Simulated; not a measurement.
# Pb2Ca2F11, a composed functional: a self-consistent calculation at fixed positions

Program: an electronic-structure code (development build), plane waves with its own PAW datasets. The cell is a crystal's, with a point defect. It was generated, and needn't be a real material.

## Input

Lengths are in Å, energies in eV and positions fractional. Keys for the starting density, mixing and convergence are left out.

```yaml
crystal:
  lattice:
    - [5.21792, -0.028112, 0.00604]
    - [-0.028112, 5.232437, 0.012941]
    - [0.011589, 0.024831, 9.998125]
  atoms:
    - { symbol: Pb, position: [0.962824, 0.968815, 0.264681] }
    - { symbol: Pb, position: [0.980633, 0.011492, 0.748694] }
    - { symbol: Ca, position: [0.489908, 0.510301, 0.008252] }
    - { symbol: Ca, position: [0.494079, 0.498646, 0.505309] }
    - { symbol: F, position: [0.340454, 0.697996, 0.254608] }
    - { symbol: F, position: [0.69814, 0.698068, 0.761245] }
    - { symbol: F, position: [0.740492, 0.323163, 0.278577] }
    - { symbol: F, position: [0.267942, 0.25599, 0.746786] }
    - { symbol: F, position: [0.277334, 0.135337, 0.100353] }
    - { symbol: F, position: [0.101645, 0.729615, 0.88025] }
    - { symbol: F, position: [0.773155, 0.925282, 0.102658] }
    - { symbol: F, position: [0.838799, 0.251725, 0.895967] }
    - { symbol: F, position: [0.717295, 0.163817, 0.592267] }
    - { symbol: F, position: [0.879558, 0.705328, 0.392335] }
    - { symbol: F, position: [0.316741, 0.93095, 0.596715] }
kpoints:
  mp_grid: { grid: [4, 4, 2], shift: [0.0, 0.0, 0.5] }
magnetization:
  spin_polarized: false
scf:
  occupations: { method: gaussian, width: 0.2791 }
  lower_state_search: "off"
hamiltonian:
  pseudopotentials: { kind: paw }
  xc: { exchange: pbe, correlation: vwn5 }
basis:
  ecutwfc: 420
```

## Result

- Free energy: -36687.0507 eV per cell, -2445.8034 eV per atom (its zero depends on the PAW datasets)
- Energy extrapolated to zero smearing: -36686.9775 eV per cell
- Valence electrons: 125
- k-points at the start of the run: 16
- Spin: not polarised

Electrons near each atom are the smooth valence density's integral over a sphere (radii in Å: Pb 1.40, Ca 1.40, F 0.96). The spheres may overlap, only waves up to 11 Å⁻¹ are summed, and the values aren't ionic charges.

| Atom | Electrons |
|---|---|
| Pb 1 | 12.26 |
| Pb 2 | 12.06 |
| Ca 3 | 8.14 |
| Ca 4 | 8.18 |
| F 5 | 6.64 |
| F 6 | 6.65 |
| F 7 | 6.65 |
| F 8 | 6.73 |
| F 9 | 6.64 |
| F 10 | 6.69 |
| F 11 | 6.76 |
| F 12 | 6.69 |
| F 13 | 6.68 |
| F 14 | 6.76 |
| F 15 | 6.65 |

Long-wave Fourier components of the smooth valence density, as its integral over the cell times exp(-iG·r), in electrons:

| h k l | d, Å | Re | Im |
|---|---|---|---|
| 0 0 1 | 9.998 | 2.50 | 3.99 |
| 0 1 0 | 5.232 | 15.6 | 3.14 |
| 1 0 0 | 5.218 | 8.34 | 10.2 |
| 0 0 2 | 4.999 | -19.4 | -1.65 |
| 0 1 1 | 4.645 | 7.81 | -0.28 |
| 1 0 1 | 4.630 | 9.27 | -1.39 |
| 0 1 -1 | 4.626 | -6.56 | -5.34 |
| 1 0 -1 | 4.621 | 0.79 | -5.27 |
| 1 -1 0 | 3.715 | 23.6 | -4.10 |
| 1 1 0 | 3.675 | 30.6 | 3.37 |
| 0 1 2 | 3.623 | -27.1 | -20.9 |
| 1 0 2 | 3.614 | -31.0 | 16.2 |
| 0 1 -2 | 3.606 | -7.77 | 15.5 |
| 1 0 -2 | 3.605 | -14.1 | -19.3 |

This state isn't known to be the ground state.
